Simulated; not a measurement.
# BiBa2Sb2, r2SCAN: a self-consistent calculation at fixed positions

Program: an electronic-structure code (development build), plane waves with its own PAW datasets. The cell matches entry 4311687 of the Crystallography Open Database, at 1.033 times its volume per atom.

## Input

Lengths are in Å, energies in eV and positions fractional. Keys for the starting density, mixing and convergence are left out.

```yaml
crystal:
  lattice:
    - [-2.427138, 3.88526, 5.003262]
    - [4.854276, 0.0, 0.0]
    - [2.427138, 3.88526, -5.003262]
  atoms:
    - { symbol: Bi, position: [0.0, 0.0, 0.0] }
    - { symbol: Ba, position: [0.72021, 0.22021, 0.27979] }
    - { symbol: Ba, position: [0.27979, 0.77979, 0.72021] }
    - { symbol: Sb, position: [0.7016, 0.5, 0.7016] }
    - { symbol: Sb, position: [0.2984, 0.5, 0.2984] }
kpoints:
  mp_grid: { grid: [3, 4, 3], shift: [0.0, 0.0, 0.0] }
magnetization:
  spin_polarized: false
scf:
  occupations: { method: fermi_dirac, width: 0.1035 }
  lower_state_search: "off"
hamiltonian:
  pseudopotentials: { kind: paw }
  xc: r2scan
basis:
  ecutwfc: 500
```

## Result

- Free energy: -37343.3709 eV per cell, -7468.6742 eV per atom (its zero depends on the PAW datasets)
- Energy extrapolated to zero smearing: -37343.3444 eV per cell
- Valence electrons: 65
- k-points at the start of the run: 14
- Spin: not polarised

Electrons near each atom are the smooth valence density's integral over a sphere (radii in Å: Bi 1.40, Ba 1.40, Sb 1.40). The spheres may overlap, only waves up to 11 Å⁻¹ are summed, and the values aren't ionic charges.

| Atom | Electrons |
|---|---|
| Bi 1 | 12.79 |
| Ba 2 | 7.35 |
| Ba 3 | 7.35 |
| Sb 4 | 13.10 |
| Sb 5 | 13.10 |

Long-wave Fourier components of the smooth valence density, as its integral over the cell times exp(-iG·r), in electrons:

| h k l | d, Å | Re | Im |
|---|---|---|---|
| 0 0 1 | 6.137 | 2.10 | 0.00 |
| 1 0 0 | 6.137 | 2.10 | 0.00 |
| 1 0 -1 | 5.003 | 24.0 | 0.00 |
| 0 1 0 | 4.367 | -10.0 | 0.00 |
| 1 -1 -1 | 4.367 | -10.0 | 0.00 |
| 0 1 1 | 4.117 | 6.52 | 0.00 |
| 1 -1 0 | 4.117 | 6.52 | 0.00 |
| 1 0 1 | 3.885 | 2.28 | 0.00 |
| 0 1 -1 | 3.179 | 20.9 | 0.00 |
| 1 1 0 | 3.179 | 20.9 | 0.00 |
| 1 -1 -2 | 3.179 | 20.9 | 0.00 |
| 2 -1 -1 | 3.179 | 20.9 | 0.00 |
| 0 0 2 | 3.069 | -13.5 | 0.00 |
| 2 0 0 | 3.069 | -13.5 | 0.00 |

This state isn't known to be the ground state.
